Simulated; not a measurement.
# KLaO2, PBE: a self-consistent calculation at fixed positions

Program: an electronic-structure code (development build), plane waves with its own PAW datasets. The cell is strained, with displaced atoms. It was generated, and needn't be a real material.

## Input

Lengths are in Å, energies in eV and positions fractional. Keys for the starting density, mixing and convergence are left out.

```yaml
crystal:
  lattice:
    - [3.656446, -0.006354, 0.001077]
    - [-1.833726, 3.158412, -0.005314]
    - [-1.828242, 1.045628, 6.147419]
  atoms:
    - { symbol: K, position: [0.990631, 0.017068, 0.982015] }
    - { symbol: La, position: [0.518008, 0.471214, 0.544092] }
    - { symbol: O, position: [0.213918, 0.676881, 0.733709] }
    - { symbol: O, position: [0.760783, 0.263606, 0.261349] }
kpoints:
  mp_grid: { grid: [6, 6, 3], shift: [0.0, 0.0, 0.5] }
magnetization:
  spin_polarized: false
scf:
  occupations: { method: fermi_dirac }
  lower_state_search: "off"
hamiltonian:
  pseudopotentials: { kind: paw }
  xc: pbe
basis:
  ecutwfc: 420
```

## Result

- Free energy: -8926.9521 eV per cell, -2231.7380 eV per atom (its zero depends on the PAW datasets)
- Energy extrapolated to zero smearing: -8926.9521 eV per cell
- Valence electrons: 32
- k-points at the start of the run: 56
- Spin: not polarised

Electrons near each atom are the smooth valence density's integral over a sphere (radii in Å: K 1.40, La 1.40, O 0.95). The spheres may overlap, only waves up to 11 Å⁻¹ are summed, and the values aren't ionic charges.

| Atom | Electrons |
|---|---|
| K 1 | 7.98 |
| La 2 | 8.28 |
| O 3 | 5.70 |
| O 4 | 5.52 |

Long-wave Fourier components of the smooth valence density, as the integral over the cell of the density times exp(-iG·r), in electrons:

| h k l | d, Å | Re | Im |
|---|---|---|---|
| 0 0 1 | 6.149 | -1.41 | 2.96 |
| 1 -1 -1 | 3.122 | 2.94 | 0.13 |
| 1 0 0 | 3.113 | 2.37 | 0.89 |
| 0 1 0 | 3.112 | -1.52 | -1.78 |
| 0 0 2 | 3.075 | -0.52 | -1.37 |
| 1 -1 0 | 2.998 | -0.16 | 0.65 |
| 1 0 -1 | 2.990 | -0.08 | -0.20 |
| 0 1 1 | 2.983 | 0.69 | -2.07 |
| 1 -1 -2 | 2.609 | 15.2 | -0.55 |
| 0 1 -1 | 2.608 | 15.1 | 1.87 |
| 1 0 1 | 2.605 | 15.2 | 0.33 |
| 1 -1 1 | 2.406 | 1.40 | 2.51 |
| 1 0 -2 | 2.401 | 1.82 | -1.73 |
| 0 1 2 | 2.394 | 4.74 | 2.10 |

This state isn't known to be the ground state.
